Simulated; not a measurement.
# Na2O2Tl, PBE with spin-orbit coupling: a self-consistent calculation at fixed positions

Program: an electronic-structure code (development build), plane waves with its own PAW datasets. The cell is a known structure type with other elements put in, then strained and with its atoms displaced. It was generated, and needn't be a real material.

## Input

Lengths are in Å, energies in eV and positions fractional. Keys for the starting density, mixing and convergence are left out.

```yaml
crystal:
  lattice:
    - [-0.006207, 3.427314, -0.001153]
    - [3.426408, -0.006207, -0.005769]
    - [1.721334, 1.712798, -6.706373]
  atoms:
    - { symbol: Na, position: [0.323523, 0.308534, 0.347426] }
    - { symbol: Na, position: [0.680916, 0.702533, 0.643497] }
    - { symbol: O, position: [0.141478, 0.128852, 0.710092] }
    - { symbol: O, position: [0.861753, 0.846169, 0.294327] }
    - { symbol: Tl, position: [0.982787, 0.986664, 0.999277] }
kpoints:
  mp_grid: { grid: [5, 5, 3], shift: [0.0, 0.5, 0.0] }
magnetization:
  noncollinear: true
  spin_orbit: true
scf:
  occupations: { method: cold, width: 0.0292 }
hamiltonian:
  pseudopotentials: { kind: paw_fr }
  xc: pbe
basis:
  ecutwfc: 420
```

## Result

- Free energy: -15586.9775 eV per cell, -3117.3955 eV per atom (its zero depends on the PAW datasets)
- Energy extrapolated to zero smearing: -15586.9775 eV per cell
- Valence electrons: 43
- k-points at the start of the run: 38
- Spin: spinor wavefunctions, with every site's spin moment under 0.01 μB

Electrons near each atom are the smooth valence density's integral over a sphere (radii in Å: Na 1.40, O 0.95, Tl 1.40). The spheres may overlap, only waves up to 11 Å⁻¹ are summed, and the values aren't ionic charges.

| Atom | Electrons |
|---|---|
| Na 1 | 8.38 |
| Na 2 | 8.40 |
| O 3 | 5.64 |
| O 4 | 5.62 |
| Tl 5 | 11.67 |

Long-wave Fourier components of the smooth valence density, as its integral over the cell times exp(-iG·r), in electrons:

| h k l | d, Å | Re | Im |
|---|---|---|---|
| 0 0 1 | 6.703 | -1.74 | -0.20 |
| 0 0 2 | 3.351 | -4.75 | 0.07 |
| 0 1 1 | 3.322 | 5.31 | 1.08 |
| 1 0 1 | 3.321 | 6.60 | 0.63 |
| 1 0 0 | 3.320 | 7.63 | 0.85 |
| 0 1 0 | 3.317 | 9.02 | 1.27 |
| 0 1 2 | 2.724 | 11.0 | 0.45 |
| 1 0 2 | 2.720 | 10.8 | 1.57 |
| 1 0 -1 | 2.719 | 11.0 | 0.08 |
| 0 1 -1 | 2.715 | 10.6 | -1.00 |
| 1 -1 0 | 2.428 | 24.7 | -0.28 |
| 1 1 1 | 2.419 | 24.5 | 1.19 |
| 1 -1 -1 | 2.284 | -2.84 | 0.27 |
| 1 -1 1 | 2.281 | -5.09 | -0.06 |

This state isn't known to be the ground state.
